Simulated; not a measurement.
# Sn2Au2Mg2, a composed functional: a self-consistent calculation at fixed positions

Program: an electronic-structure code (development build), plane waves with its own PAW datasets. The cell is strained, with displaced atoms. It was generated, and needn't be a real material.

## Input

Lengths are in Å, energies in eV and positions fractional. Keys for the starting density, mixing and convergence are left out.

```yaml
crystal:
  lattice:
    - [-3.154908, 0.066803, 3.136521]
    - [3.261051, 0.042235, 3.242664]
    - [-0.024569, 6.496448, 0.109038]
  atoms:
    - { symbol: Sn, position: [0.970666, 0.973033, 0.015527] }
    - { symbol: Sn, position: [0.408897, 0.463554, 0.47064] }
    - { symbol: Au, position: [0.009561, 0.472323, 0.287785] }
    - { symbol: Au, position: [0.503342, 0.008738, 0.779678] }
    - { symbol: Mg, position: [0.034769, 0.981602, 0.486751] }
    - { symbol: Mg, position: [0.575394, 0.510237, 0.003103] }
kpoints:
  mp_grid: { grid: [4, 4, 3], shift: [0.0, 0.5, 0.0] }
magnetization:
  spin_polarized: false
scf:
  occupations: { method: fermi_dirac }
  lower_state_search: "off"
hamiltonian:
  pseudopotentials: { kind: paw }
  xc: { exchange: r2scan, correlation: pbe }
basis:
  ecutwfc: 500
```

## Result

- Free energy: -42252.3723 eV per cell, -7042.0621 eV per atom (its zero depends on the PAW datasets)
- Energy extrapolated to zero smearing: -42252.3441 eV per cell
- Valence electrons: 86
- k-points at the start of the run: 24
- Spin: not polarised

Electrons near each atom are the smooth valence density's integral over a sphere (radii in Å: Sn 1.40, Au 1.40, Mg 1.40). The spheres may overlap, only waves up to 11 Å⁻¹ are summed, and the values aren't ionic charges.

| Atom | Electrons |
|---|---|
| Sn 1 | 12.32 |
| Sn 2 | 12.71 |
| Au 3 | 18.37 |
| Au 4 | 17.98 |
| Mg 5 | 9.03 |
| Mg 6 | 8.97 |

Long-wave Fourier components of the smooth valence density, as its integral over the cell times exp(-iG·r), in electrons:

| h k l | d, Å | Re | Im |
|---|---|---|---|
| 0 0 1 | 6.494 | -0.67 | -4.13 |
| 0 1 0 | 4.598 | 0.32 | -2.64 |
| 1 0 0 | 4.447 | 2.20 | -2.42 |
| 0 1 1 | 3.786 | 7.45 | 31.1 |
| 1 0 1 | 3.721 | -4.81 | -14.5 |
| 0 1 -1 | 3.720 | 10.8 | -23.2 |
| 1 0 -1 | 3.619 | -1.02 | 38.5 |
| 0 0 2 | 3.247 | 8.35 | 12.7 |
| 1 -1 0 | 3.207 | 5.76 | 0.22 |
| 1 1 0 | 3.187 | 2.81 | 4.15 |
| 1 1 1 | 2.900 | 0.69 | -7.81 |
| 1 -1 1 | 2.885 | 4.07 | -6.92 |
| 1 -1 -1 | 2.865 | -2.29 | -0.43 |
| 1 1 -1 | 2.823 | 2.41 | -2.59 |

This state isn't known to be the ground state.
